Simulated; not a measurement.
# KAuF6, r2SCAN: a self-consistent calculation at fixed positions

Program: an electronic-structure code (development build), plane waves with its own PAW datasets. The cell is strained, with displaced atoms. It was generated, and needn't be a real material.

## Input

Lengths are in Å, energies in eV and positions fractional. Keys for the starting density, mixing and convergence are left out.

```yaml
crystal:
  lattice:
    - [3.624626, 2.098351, 2.481076]
    - [-3.812753, 2.233248, 2.650533]
    - [0.022761, -4.411782, 2.636964]
  atoms:
    - { symbol: K, position: [0.480151, 0.511847, 0.483455] }
    - { symbol: Au, position: [0.99494, 0.990975, 0.000638] }
    - { symbol: F, position: [0.268202, 0.271601, 0.954734] }
    - { symbol: F, position: [0.938209, 0.283792, 0.301615] }
    - { symbol: F, position: [0.288933, 0.964212, 0.288551] }
    - { symbol: F, position: [0.043154, 0.725554, 0.727353] }
    - { symbol: F, position: [0.739307, 0.731101, 0.045531] }
    - { symbol: F, position: [0.727248, 0.059153, 0.712029] }
kpoints:
  mp_grid: { grid: [4, 4, 4], shift: [0.5, 0.5, 0.0] }
magnetization:
  spin_polarized: false
scf:
  occupations: { method: fermi_dirac, width: 0.018 }
  lower_state_search: "off"
hamiltonian:
  pseudopotentials: { kind: paw }
  xc: r2scan
basis:
  ecutwfc: 500
```

## Result

- Free energy: -19559.5836 eV per cell, -2444.9480 eV per atom (its zero depends on the PAW datasets)
- Energy extrapolated to zero smearing: -19559.5836 eV per cell
- Valence electrons: 70
- k-points at the start of the run: 32
- Spin: not polarised

Electrons near each atom are the smooth valence density's integral over a sphere (radii in Å: K 1.40, Au 1.40, F 0.96). The spheres may overlap, only waves up to 11 Å⁻¹ are summed, and the values aren't ionic charges.

| Atom | Electrons |
|---|---|
| K 1 | 7.79 |
| Au 2 | 18.63 |
| F 3 | 6.71 |
| F 4 | 6.61 |
| F 5 | 6.66 |
| F 6 | 6.69 |
| F 7 | 6.80 |
| F 8 | 6.65 |

Long-wave Fourier components of the smooth valence density, as the integral over the cell of the density times exp(-iG·r), in electrons:

| h k l | d, Å | Re | Im |
|---|---|---|---|
| 0 1 0 | 5.087 | 16.7 | 0.48 |
| 0 0 1 | 5.072 | 14.7 | -0.55 |
| 1 0 0 | 4.809 | 16.7 | 0.46 |
| 0 1 -1 | 3.836 | 20.3 | 0.93 |
| 1 0 -1 | 3.715 | 20.3 | -0.83 |
| 1 -1 0 | 3.714 | 19.4 | 0.05 |
| 0 1 1 | 3.389 | 9.96 | 2.00 |
| 1 1 0 | 3.309 | 9.31 | 1.57 |
| 1 0 1 | 3.301 | 10.5 | 2.02 |
| 1 1 -1 | 3.002 | 16.7 | 1.61 |
| 1 -1 -1 | 2.998 | 19.4 | -2.08 |
| 1 -1 1 | 2.995 | 19.0 | -2.20 |
| 1 1 1 | 2.587 | -24.1 | 2.37 |
| 0 2 0 | 2.543 | 3.08 | 0.02 |

This state isn't known to be the ground state.
